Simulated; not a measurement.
# SmNi2Si2, r2SCAN: a self-consistent calculation at fixed positions

Program: an electronic-structure code (development build), plane waves with its own PAW datasets. The cell is a slab in vacuum. It was generated, and needn't be a real material.

## Input

Lengths are in Å, energies in eV and positions fractional. Keys for the starting density, mixing and convergence are left out.

```yaml
crystal:
  lattice:
    - [5.529525, 0.0, 0.0]
    - [1.439705, -3.716618, 0.0]
    - [0.0, 0.0, 12.912868]
  atoms:
    - { symbol: Sm, position: [0.071826, 0.988211, 0.031914], spin: 5.0 }
    - { symbol: Ni, position: [0.76744, 0.068446, 0.271785], spin: -2.0 }
    - { symbol: Ni, position: [0.617024, 0.73345, 0.10418], spin: 2.0 }
    - { symbol: Si, position: [0.449313, 0.214998, 0.14486] }
    - { symbol: Si, position: [0.945336, 0.492042, 0.218254] }
kpoints:
  mp_grid: { grid: [4, 5, 1], shift: [0.5, 0.0, 0.0] }
magnetization:
  spin_polarized: true
scf:
  occupations: { method: fermi_dirac }
hamiltonian:
  pseudopotentials: { kind: paw }
  xc: r2scan
basis:
  ecutwfc: 500
```

## Result

- Free energy: -21224.4672 eV per cell, -4244.8934 eV per atom (its zero depends on the PAW datasets)
- Energy extrapolated to zero smearing: -21224.3764 eV per cell
- Valence electrons: 60
- k-points at the start of the run: 10
- Spin: collinear
- Total spin moment of the cell: about 5.8 μB

Electrons near each atom are the smooth valence density's integral over a sphere (radii in Å: Sm 1.40, Ni 1.38, Si 1.40). The spheres may overlap, only waves up to 11 Å⁻¹ are summed, and the values aren't ionic charges. The spin moments are the program's own, from other spheres that don't overlap.

| Atom | Electrons | Spin moment, μB |
|---|---|---|
| Sm 1 | 13.71 | 5.68 |
| Ni 2 | 17.56 | -0.07 |
| Ni 3 | 18.06 | -0.04 |
| Si 4 | 3.97 | 0.00 |
| Si 5 | 3.38 | -0.01 |

Long-wave Fourier components of the smooth valence density, as its integral over the cell times exp(-iG·r), in electrons:

| h k l | d, Å | Re | Im |
|---|---|---|---|
| 0 0 1 | 12.913 | 29.6 | -38.1 |
| 0 0 2 | 6.456 | -2.86 | -21.4 |
| 1 0 0 | 5.156 | 0.77 | 21.7 |
| 1 0 1 | 4.788 | 21.1 | 3.81 |
| 1 0 -1 | 4.788 | -21.5 | -1.75 |
| 0 0 3 | 4.304 | 6.51 | -5.89 |
| 1 0 2 | 4.029 | 6.81 | -8.24 |
| 1 0 -2 | 4.029 | -0.44 | -25.4 |
| 1 1 0 | 3.719 | 5.87 | -2.41 |
| 0 1 0 | 3.717 | 21.0 | 7.78 |
| 1 1 1 | 3.574 | 5.26 | -15.9 |
| 1 1 -1 | 3.574 | -4.46 | -12.0 |
| 0 1 1 | 3.572 | 8.65 | -0.89 |
| 0 1 -1 | 3.572 | 5.06 | 25.2 |

This state isn't known to be the ground state. An open f shell has many self-consistent states, and a run often ends in a higher one.
